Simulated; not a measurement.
# Si2CuVLu2, a composed functional: a self-consistent calculation at fixed positions

Program: an electronic-structure code (development build), plane waves with its own PAW datasets. The cell is a crystal's, with a point defect. It was generated, and needn't be a real material.

## Input

Lengths are in Å, energies in eV and positions fractional. Keys for the starting density, mixing and convergence are left out.

```yaml
crystal:
  lattice:
    - [2.108709, 3.652145, -0.036913]
    - [-2.14952, 3.675707, -0.012864]
    - [-0.040994, -0.048987, 7.128727]
  atoms:
    - { symbol: Si, position: [0.327917, 0.348864, 0.741795] }
    - { symbol: Si, position: [0.661391, 0.671395, 0.26241] }
    - { symbol: Cu, position: [0.342812, 0.322068, 0.248694], spin: 1.0 }
    - { symbol: V, position: [0.661299, 0.655316, 0.75568], spin: 2.0 }
    - { symbol: Lu, position: [0.991726, 2.7e-05, 0.988179] }
    - { symbol: Lu, position: [0.998691, 0.994183, 0.497689] }
kpoints:
  mp_grid: { grid: [3, 3, 2], shift: [0, 0, 0] }
magnetization:
  spin_polarized: true
scf:
  occupations: { method: gaussian, width: 0.1558 }
hamiltonian:
  pseudopotentials: { kind: paw }
  xc:
    exchange: pbe
    correlation: pbe
    exx: { coeff: 0.196, omega: 0.107 }
basis:
  ecutwfc: 420
```

## Result

The hybrid ran on the mesh above. Its free energy and density were then corrected to a 5×5×3 mesh, by adding the change that a PBE run showed between the two meshes.

- Free energy: -40275.2970 eV per cell, -6712.5495 eV per atom (its zero depends on the PAW datasets)
- Valence electrons: 90
- k-points at the start of the run: 10
- Spin: collinear
- Total spin moment of the cell: about 3.4 μB

Electrons near each atom are the smooth valence density's integral over a sphere (radii in Å: Si 1.40, Cu 1.40, V 1.40, Lu 1.40). The spheres may overlap, only waves up to 11 Å⁻¹ are summed, and the values aren't ionic charges. The spin moments are the program's own, from other spheres that don't overlap.

| Atom | Electrons | Spin moment, μB |
|---|---|---|
| Si 1 | 3.63 | -0.05 |
| Si 2 | 3.38 | -0.07 |
| Cu 3 | 18.73 | -0.04 |
| V 4 | 12.37 | 2.25 |
| Lu 5 | 22.88 | 0.11 |
| Lu 6 | 22.89 | 0.04 |

Long-wave Fourier components of the smooth valence density, as its integral over the cell times exp(-iG·r), in electrons:

| h k l | d, Å | Re | Im |
|---|---|---|---|
| 0 0 1 | 7.128 | 0.09 | -4.72 |
| 0 1 0 | 3.699 | 24.0 | -5.51 |
| 1 0 0 | 3.664 | 22.6 | -4.02 |
| 1 1 0 | 3.663 | 24.5 | 6.81 |
| 0 0 2 | 3.564 | 8.90 | 3.86 |
| 0 1 1 | 3.288 | -18.8 | 2.01 |
| 1 0 -1 | 3.281 | 17.6 | -3.89 |
| 0 1 -1 | 3.279 | 18.4 | -3.11 |
| 1 1 -1 | 3.277 | -18.8 | -5.32 |
| 1 1 1 | 3.240 | 18.4 | 5.25 |
| 1 0 1 | 3.236 | -18.0 | 5.72 |
| 1 0 -2 | 2.576 | 43.7 | 3.46 |
| 1 1 -2 | 2.572 | 40.6 | -6.09 |
| 0 1 2 | 2.571 | 40.8 | 9.16 |

This state isn't known to be the ground state.
